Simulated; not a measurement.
# P2Ge2Sc2H4, a composed functional: a self-consistent calculation at fixed positions

Program: an electronic-structure code (development build), plane waves with its own PAW datasets. The cell is a stack of two films. It was generated, and needn't be a real material.

## Input

Lengths are in Å, energies in eV and positions fractional. Keys for the starting density, mixing and convergence are left out.

```yaml
crystal:
  lattice:
    - [3.461489, -0.074186, 0.023454]
    - [1.570302, 2.987352, 0.038145]
    - [0.081735, 0.11121, 12.14363]
  atoms:
    - { symbol: P, position: [0.95152, 0.080666, 0.074877] }
    - { symbol: P, position: [0.447227, 0.292824, 0.345927] }
    - { symbol: Ge, position: [0.652522, 0.715397, 0.165961] }
    - { symbol: Ge, position: [0.017475, 0.077503, 0.446167] }
    - { symbol: Sc, position: [0.572231, 0.613334, 0.645609] }
    - { symbol: Sc, position: [0.916076, 0.962369, 0.846286] }
    - { symbol: H, position: [0.870043, 0.930837, 0.696866] }
    - { symbol: H, position: [0.167513, 0.348229, 0.898953] }
    - { symbol: H, position: [0.182766, 0.296507, 0.6074] }
    - { symbol: H, position: [0.531347, 0.55268, 0.795366] }
kpoints:
  mp_grid: { grid: [6, 6, 2], shift: [0.0, 0.5, 0.0] }
magnetization:
  spin_polarized: false
scf:
  occupations: { method: fermi_dirac }
  lower_state_search: "off"
hamiltonian:
  pseudopotentials: { kind: paw }
  xc: { exchange: { rpw86: 0.79, b88: 0.21 }, correlation: lyp }
basis:
  ecutwfc: 420
```

## Result

- Free energy: -14551.3182 eV per cell, -1455.1318 eV per atom (its zero depends on the PAW datasets)
- Energy extrapolated to zero smearing: -14551.2754 eV per cell
- Valence electrons: 64
- k-points at the start of the run: 36
- Spin: not polarised

Electrons near each atom are the smooth valence density's integral over a sphere (radii in Å: P 1.39, Ge 1.40, Sc 1.40, H 0.66). The spheres may overlap, only waves up to 11 Å⁻¹ are summed, and the values aren't ionic charges.

| Atom | Electrons |
|---|---|
| P 1 | 4.84 |
| P 2 | 4.78 |
| Ge 3 | 13.27 |
| Ge 4 | 13.29 |
| Sc 5 | 9.72 |
| Sc 6 | 9.70 |
| H 7 | 0.78 |
| H 8 | 0.72 |
| H 9 | 0.72 |
| H 10 | 0.78 |

Long-wave Fourier components of the smooth valence density, as its integral over the cell times exp(-iG·r), in electrons:

| h k l | d, Å | Re | Im |
|---|---|---|---|
| 0 0 1 | 12.141 | -4.90 | -2.20 |
| 0 0 2 | 6.071 | -2.20 | -2.97 |
| 0 0 3 | 4.047 | -13.9 | -7.77 |
| 1 0 0 | 3.099 | 4.51 | 12.3 |
| 0 0 4 | 3.035 | -16.0 | 14.0 |
| 0 1 0 | 3.020 | 8.38 | 7.05 |
| 1 0 1 | 3.005 | -1.43 | 8.39 |
| 1 0 -1 | 3.000 | -4.66 | 3.37 |
| 0 1 1 | 2.943 | -0.94 | 6.92 |
| 0 1 -1 | 2.918 | -2.47 | 8.09 |
| 1 1 0 | 2.905 | 9.37 | -12.0 |
| 1 1 1 | 2.839 | -13.8 | 13.4 |
| 1 1 -1 | 2.812 | -2.06 | -1.80 |
| 1 0 2 | 2.764 | 19.2 | 10.4 |

This state isn't known to be the ground state.
